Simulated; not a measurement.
# DyV2O8K3, r2SCAN: a self-consistent calculation at fixed positions

Program: an electronic-structure code (development build), plane waves with its own PAW datasets. The cell is strained, with displaced atoms. It was generated, and needn't be a real material.

## Input

Lengths are in Å, energies in eV and positions fractional. Keys for the starting density, mixing and convergence are left out.

```yaml
crystal:
  lattice:
    - [6.06150789, -0.0013625, -0.05556005]
    - [-3.03193391, 5.16059203, 0.06745814]
    - [-0.07159372, 0.0590381, 8.08521889]
  atoms:
    - { symbol: Dy, position: [0.99060862, 0.9945505, 0.51126499] }
    - { symbol: V, position: [0.66528208, 0.33951849, 0.75490915] }
    - { symbol: V, position: [0.34415163, 0.65734519, 0.2411837] }
    - { symbol: O, position: [0.68749056, 0.3499004, 0.95604035] }
    - { symbol: O, position: [0.32950189, 0.66805704, 0.02872805] }
    - { symbol: O, position: [0.357361, 0.19237589, 0.69252224] }
    - { symbol: O, position: [0.83528004, 0.17397891, 0.66601186] }
    - { symbol: O, position: [0.81576652, 0.65580251, 0.673406] }
    - { symbol: O, position: [0.19899276, 0.36226332, 0.32330533] }
    - { symbol: O, position: [0.15444405, 0.82089174, 0.33287554] }
    - { symbol: O, position: [0.65512528, 0.81432141, 0.32466838] }
    - { symbol: K, position: [0.6829109, 0.32833628, 0.29999788] }
    - { symbol: K, position: [0.32164428, 0.65716347, 0.70792708] }
    - { symbol: K, position: [0.01188249, 0.00362407, 0.99190409] }
kpoints:
  mp_grid: { grid: [4, 4, 3], shift: [0.5, 0.5, 0.0] }
magnetization:
  spin_polarized: false
scf:
  occupations: { method: fermi_dirac }
  lower_state_search: standard
hamiltonian:
  pseudopotentials: { kind: paw }
  xc: r2scan
basis:
  ecutwfc: 500
```

## Result

- Free energy: -25639.7457 eV per cell, -1831.4104 eV per atom (its zero depends on the PAW datasets)
- Energy extrapolated to zero smearing: -25639.6159 eV per cell
- Valence electrons: 121
- k-points at the start of the run: 24
- Spin: not polarised

Electrons near each atom are the smooth valence density's integral over a sphere (radii in Å: Dy 1.40, V 1.40, O 0.95, K 1.40). The spheres may overlap, only waves up to 11 Å⁻¹ are summed, and the values aren't ionic charges.

| Atom | Electrons |
|---|---|
| Dy 1 | 17.85 |
| V 2 | 14.59 |
| V 3 | 14.20 |
| O 4 | 5.73 |
| O 5 | 5.65 |
| O 6 | 5.75 |
| O 7 | 5.67 |
| O 8 | 5.75 |
| O 9 | 5.77 |
| O 10 | 5.60 |
| O 11 | 5.71 |
| K 12 | 7.82 |
| K 13 | 7.84 |
| K 14 | 7.78 |

Long-wave Fourier components of the smooth valence density, as its integral over the cell times exp(-iG·r), in electrons:

| h k l | d, Å | Re | Im |
|---|---|---|---|
| 0 0 1 | 8.084 | -18.3 | 2.53 |
| 1 -1 0 | 5.227 | 6.59 | 0.71 |
| 1 0 0 | 5.225 | 4.75 | 1.38 |
| 0 1 0 | 5.160 | 1.09 | 0.79 |
| 1 -1 -1 | 4.436 | -33.0 | -1.52 |
| 1 0 -1 | 4.404 | 2.34 | -3.76 |
| 0 1 1 | 4.379 | 3.78 | 0.68 |
| 1 0 1 | 4.373 | -31.1 | -1.17 |
| 1 -1 1 | 4.343 | 3.54 | 0.37 |
| 0 1 -1 | 4.320 | -32.0 | -1.53 |
| 0 0 2 | 4.042 | -17.8 | 0.10 |
| 1 -1 -2 | 3.234 | 17.7 | 1.93 |
| 1 0 -2 | 3.209 | 28.2 | 2.44 |
| 0 1 2 | 3.205 | 28.4 | -0.10 |

This state isn't known to be the ground state.
